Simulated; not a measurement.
# Fe2Cl2O6F6, a composed functional: a self-consistent calculation at fixed positions

Program: an electronic-structure code (development build), plane waves with its own PAW datasets. The cell is a known structure type with other elements put in, at an estimated volume. It was generated, and needn't be a real material.

## Input

Lengths are in Å, energies in eV and positions fractional. Keys for the starting density, mixing and convergence are left out.

```yaml
crystal:
  lattice:
    - [7.415994, 0.0, 0.0]
    - [-3.707997, 6.422441, 0.0]
    - [0.0, 0.0, 6.247449]
  atoms:
    - { symbol: Fe, position: [0.6667, 0.3333, 0.28987] }
    - { symbol: Fe, position: [0.3334, 0.6667, 0.78987] }
    - { symbol: Cl, position: [0.6667, 0.3333, 0.6626] }
    - { symbol: Cl, position: [0.3334, 0.6667, 0.1626] }
    - { symbol: O, position: [0.8637, 0.7274, 0.0581] }
    - { symbol: O, position: [0.1363, 0.8637, 0.5581] }
    - { symbol: O, position: [0.2726, 0.1363, 0.0581] }
    - { symbol: O, position: [0.1363, 0.2726, 0.5581] }
    - { symbol: O, position: [0.8637, 0.1363, 0.0581] }
    - { symbol: O, position: [0.7274, 0.8637, 0.5581] }
    - { symbol: F, position: [0.7935, 0.5869, 0.1828] }
    - { symbol: F, position: [0.2066, 0.7935, 0.6828] }
    - { symbol: F, position: [0.4131, 0.2066, 0.1828] }
    - { symbol: F, position: [0.2065, 0.4131, 0.6828] }
    - { symbol: F, position: [0.7934, 0.2065, 0.1828] }
    - { symbol: F, position: [0.5869, 0.7934, 0.6828] }
kpoints:
  mp_grid: { grid: [3, 3, 3], shift: [0.0, 0.0, 0.0] }
magnetization:
  spin_polarized: false
scf:
  occupations: { method: fermi_dirac }
  lower_state_search: "off"
hamiltonian:
  pseudopotentials: { kind: paw }
  xc: { exchange: b88, correlation: pbe }
basis:
  ecutwfc: 420
```

## Result

- Free energy: -19362.5100 eV per cell, -1210.1569 eV per atom (its zero depends on the PAW datasets)
- Energy extrapolated to zero smearing: -19362.0092 eV per cell
- Valence electrons: 124
- k-points at the start of the run: 14
- Spin: not polarised

Electrons near each atom are the smooth valence density's integral over a sphere (radii in Å: Fe 1.40, Cl 1.28, O 0.95, F 0.96). The spheres may overlap, only waves up to 11 Å⁻¹ are summed, and the values aren't ionic charges.

| Atom | Electrons |
|---|---|
| Fe 1 | 16.76 |
| Fe 2 | 16.76 |
| Cl 3 | 6.16 |
| Cl 4 | 6.16 |
| O 5 | 6.08 |
| O 6 | 6.08 |
| O 7 | 6.08 |
| O 8 | 6.08 |
| O 9 | 6.08 |
| O 10 | 6.08 |
| F 11 | 7.25 |
| F 12 | 7.25 |
| F 13 | 7.25 |
| F 14 | 7.25 |
| F 15 | 7.25 |
| F 16 | 7.25 |

Long-wave Fourier components of the smooth valence density, as its integral over the cell times exp(-iG·r), in electrons:

| h k l | d, Å | Re | Im |
|---|---|---|---|
| 0 1 0 | 6.422 | -11.4 | 0.00 |
| 1 0 0 | 6.422 | -11.4 | 0.01 |
| 1 -1 0 | 6.422 | -11.4 | 0.01 |
| 0 1 1 | 4.478 | -32.1 | -1.41 |
| 0 1 -1 | 4.478 | 32.1 | -1.41 |
| 1 0 1 | 4.478 | 32.1 | 1.41 |
| 1 0 -1 | 4.478 | -32.1 | 1.42 |
| 1 -1 1 | 4.478 | -32.1 | -1.41 |
| 1 -1 -1 | 4.478 | 32.1 | -1.42 |
| 1 1 0 | 3.708 | 22.2 | -0.01 |
| 1 -2 0 | 3.708 | 22.2 | -0.01 |
| 2 -1 0 | 3.708 | 22.2 | -0.02 |
| 0 2 0 | 3.211 | -40.4 | 0.00 |
| 2 0 0 | 3.211 | -40.3 | 0.01 |

This state isn't known to be the ground state.
